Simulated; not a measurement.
# Ta4Ho2, PBEsol: a self-consistent calculation at fixed positions

Program: an electronic-structure code (development build), plane waves with its own PAW datasets. The cell is a known structure type with other elements put in, at an estimated volume. It was generated, and needn't be a real material.

## Input

Lengths are in Å, energies in eV and positions fractional. Keys for the starting density, mixing and convergence are left out.

```yaml
crystal:
  lattice:
    - [0.0, 3.99075415, 3.99075415]
    - [3.99075415, 0.0, 3.99075415]
    - [3.99075415, 3.99075415, 0.0]
  atoms:
    - { symbol: Ta, position: [0.625, 0.625, 0.625] }
    - { symbol: Ta, position: [0.125, 0.625, 0.625] }
    - { symbol: Ta, position: [0.625, 0.625, 0.125] }
    - { symbol: Ta, position: [0.625, 0.125, 0.625] }
    - { symbol: Ho, position: [0.0, 0.0, 0.0] }
    - { symbol: Ho, position: [0.25, 0.25, 0.25] }
kpoints:
  mp_grid: { grid: [4, 4, 4], shift: [0.0, 0.0, 0.0] }
magnetization:
  spin_polarized: false
scf:
  occupations: { method: fermi_dirac }
  lower_state_search: "off"
hamiltonian:
  pseudopotentials: { kind: paw }
  xc: pbesol
basis:
  ecutwfc: 420
```

## Result

- Free energy: -61635.5037 eV per cell, -10272.5839 eV per atom (its zero depends on the PAW datasets)
- Energy extrapolated to zero smearing: -61634.7620 eV per cell
- Valence electrons: 94
- k-points at the start of the run: 8
- Spin: not polarised

Electrons near each atom are the smooth valence density's integral over a sphere (radii in Å: Ta 1.40, Ho 1.40). The spheres may overlap, only waves up to 11 Å⁻¹ are summed, and the values aren't ionic charges.

| Atom | Electrons |
|---|---|
| Ta 1 | 11.38 |
| Ta 2 | 11.38 |
| Ta 3 | 11.38 |
| Ta 4 | 11.38 |
| Ho 5 | 19.04 |
| Ho 6 | 19.04 |

Long-wave Fourier components of the smooth valence density, as its integral over the cell times exp(-iG·r), in electrons:

| h k l | d, Å | Re | Im |
|---|---|---|---|
| 0 0 1 | 4.608 | 3.46 | -3.46 |
| 0 1 0 | 4.608 | 3.46 | -3.46 |
| 1 0 0 | 4.608 | 3.46 | -3.46 |
| 1 1 1 | 4.608 | 3.46 | 3.46 |
| 0 1 -1 | 2.822 | 26.1 | 0.00 |
| 1 0 -1 | 2.822 | 26.1 | 0.00 |
| 1 1 2 | 2.822 | 26.1 | 0.00 |
| 1 2 1 | 2.822 | 26.1 | 0.00 |
| 1 -1 0 | 2.822 | 26.1 | 0.00 |
| 2 1 1 | 2.822 | 26.1 | 0.00 |
| 0 1 2 | 2.406 | 18.2 | 18.2 |
| 0 2 1 | 2.406 | 18.2 | 18.2 |
| 1 0 2 | 2.406 | 18.2 | 18.2 |
| 1 1 -1 | 2.406 | 18.2 | -18.2 |

This state isn't known to be the ground state.
